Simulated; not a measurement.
# Rb2Au2Te2, r2SCAN: a self-consistent calculation at fixed positions

Program: an electronic-structure code (development build), plane waves with its own PAW datasets. The cell is a known structure type with other elements put in, at an estimated volume. It was generated, and needn't be a real material.

## Input

Lengths are in Å, energies in eV and positions fractional. Keys for the starting density, mixing and convergence are left out.

```yaml
crystal:
  lattice:
    - [6.165508, 0.0, 0.0]
    - [0.0, 5.287983, 0.0]
    - [0.0, 0.0, 7.11947]
  atoms:
    - { symbol: Rb, position: [0.25, 0.5, 0.7107] }
    - { symbol: Rb, position: [0.75, 0.5, 0.2893] }
    - { symbol: Au, position: [0.0, 0.0, 0.0] }
    - { symbol: Au, position: [0.5, 0.0, 0.0] }
    - { symbol: Te, position: [0.25, 0.0, 0.2907] }
    - { symbol: Te, position: [0.75, 0.0, 0.7093] }
kpoints:
  mp_grid: { grid: [3, 4, 3], shift: [0.0, 0.0, 0.5] }
magnetization:
  spin_polarized: false
scf:
  occupations: { method: fermi_dirac }
  lower_state_search: "off"
hamiltonian:
  pseudopotentials: { kind: paw }
  xc: r2scan
basis:
  ecutwfc: 500
```

## Result

- Free energy: -46877.3183 eV per cell, -7812.8864 eV per atom (its zero depends on the PAW datasets)
- Energy extrapolated to zero smearing: -46877.3182 eV per cell
- Valence electrons: 88
- k-points at the start of the run: 12
- Spin: not polarised

Electrons near each atom are the smooth valence density's integral over a sphere (radii in Å: Rb 1.40, Au 1.40, Te 1.40). The spheres may overlap, only waves up to 11 Å⁻¹ are summed, and the values aren't ionic charges.

| Atom | Electrons |
|---|---|
| Rb 1 | 7.44 |
| Rb 2 | 7.44 |
| Au 3 | 17.93 |
| Au 4 | 17.93 |
| Te 5 | 14.21 |
| Te 6 | 14.21 |

Long-wave Fourier components of the smooth valence density, as its integral over the cell times exp(-iG·r), in electrons:

| h k l | d, Å | Re | Im |
|---|---|---|---|
| 0 0 1 | 7.120 | 23.7 | 0.00 |
| 0 1 0 | 5.288 | 45.4 | 0.00 |
| 1 0 1 | 4.661 | -12.4 | 0.00 |
| 1 0 -1 | 4.661 | 12.4 | 0.00 |
| 0 1 1 | 4.245 | 26.3 | 0.00 |
| 0 1 -1 | 4.245 | 26.3 | 0.00 |
| 0 0 2 | 3.560 | -1.01 | 0.00 |
| 1 1 1 | 3.497 | -30.0 | 0.00 |
| 1 1 -1 | 3.497 | 30.0 | 0.00 |
| 1 -1 1 | 3.497 | -30.0 | 0.00 |
| 1 -1 -1 | 3.497 | 30.0 | 0.00 |
| 1 0 2 | 3.083 | 5.47 | 0.00 |
| 1 0 -2 | 3.083 | -5.47 | 0.00 |
| 2 0 0 | 3.083 | -3.87 | 0.00 |

This state isn't known to be the ground state.
